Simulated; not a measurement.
# Bi4C10Ge2, a composed functional: a self-consistent calculation at fixed positions

Program: an electronic-structure code (development build), plane waves with its own PAW datasets. The cell is a known structure type with other elements put in, at an estimated volume, with no exact symmetry. It was generated, and needn't be a real material.

## Input

Lengths are in Å, energies in eV and positions fractional. Keys for the starting density, mixing and convergence are left out.

```yaml
crystal:
  lattice:
    - [-0.0475608, 5.6893034, 0.07449406]
    - [8.08848025, -2.91247764, -0.14671065]
    - [0.07512281, -0.07290701, -5.33694511]
  atoms:
    - { symbol: Bi, position: [0.390782, 0.327284, 0.746193] }
    - { symbol: Bi, position: [0.604174, 0.66586, 0.251396] }
    - { symbol: Bi, position: [0.062407, 0.660399, 0.747244] }
    - { symbol: Bi, position: [0.938032, 0.3312, 0.254624] }
    - { symbol: C, position: [0.570941, 0.000851, 0.457917] }
    - { symbol: C, position: [0.425606, 0.999432, 0.973026] }
    - { symbol: C, position: [0.267333, 0.188689, 0.327021] }
    - { symbol: C, position: [0.734337, 0.809004, 0.824041] }
    - { symbol: C, position: [0.066958, 0.805325, 0.332066] }
    - { symbol: C, position: [0.946029, 0.199016, 0.827937] }
    - { symbol: Ge, position: [0.682398, 0.000573, 0.789136] }
    - { symbol: Ge, position: [0.306205, 0.992221, 0.294083] }
    - { symbol: C, position: [0.732579, 0.509314, 0.534191] }
    - { symbol: C, position: [0.269389, 0.501346, 0.034686] }
    - { symbol: C, position: [0.235663, 0.496004, 0.5174] }
    - { symbol: C, position: [0.774027, 0.511084, 0.027554] }
kpoints:
  mp_grid: { grid: [4, 3, 4], shift: [0.5, 0.0, 0.5] }
magnetization:
  spin_polarized: false
scf:
  occupations: { method: methfessel_paxton, width: 0.0187 }
  lower_state_search: "off"
hamiltonian:
  pseudopotentials: { kind: paw }
  xc: { exchange: r2scan, correlation: pbe }
basis:
  ecutwfc: 500
```

## Result

- Free energy: -60714.4284 eV per cell, -3794.6518 eV per atom (its zero depends on the PAW datasets)
- Energy extrapolated to zero smearing: -60714.4284 eV per cell
- Valence electrons: 128
- k-points at the start of the run: 24
- Spin: not polarised

Electrons near each atom are the smooth valence density's integral over a sphere (radii in Å: Bi 1.40, C 1.06, Ge 1.40). The spheres may overlap, only waves up to 11 Å⁻¹ are summed, and the values aren't ionic charges.

| Atom | Electrons |
|---|---|
| Bi 1 | 12.83 |
| Bi 2 | 12.89 |
| Bi 3 | 12.90 |
| Bi 4 | 12.83 |
| C 5 | 3.87 |
| C 6 | 3.78 |
| C 7 | 3.55 |
| C 8 | 3.55 |
| C 9 | 3.67 |
| C 10 | 3.51 |
| Ge 11 | 14.58 |
| Ge 12 | 14.96 |
| C 13 | 3.59 |
| C 14 | 3.52 |
| C 15 | 3.56 |
| C 16 | 3.53 |

Long-wave Fourier components of the smooth valence density, as its integral over the cell times exp(-iG·r), in electrons:

| h k l | d, Å | Re | Im |
|---|---|---|---|
| 0 1 0 | 8.062 | -2.80 | 0.35 |
| 1 -1 0 | 5.391 | -6.78 | 0.15 |
| 1 0 0 | 5.336 | -6.28 | -0.99 |
| 0 0 1 | 5.334 | -1.42 | -0.39 |
| 0 1 1 | 4.505 | 0.97 | -0.10 |
| 0 1 -1 | 4.394 | -0.82 | 0.24 |
| 0 2 0 | 4.031 | 10.5 | -0.57 |
| 1 -2 0 | 3.938 | -21.1 | 0.13 |
| 1 1 0 | 3.875 | -21.2 | -0.83 |
| 1 -1 -1 | 3.858 | 6.36 | 6.65 |
| 1 0 -1 | 3.803 | 6.47 | 6.60 |
| 1 0 1 | 3.743 | -6.75 | 6.11 |
| 1 -1 1 | 3.728 | -6.47 | 6.23 |
| 0 2 1 | 3.259 | 1.19 | -0.84 |

This state isn't known to be the ground state.
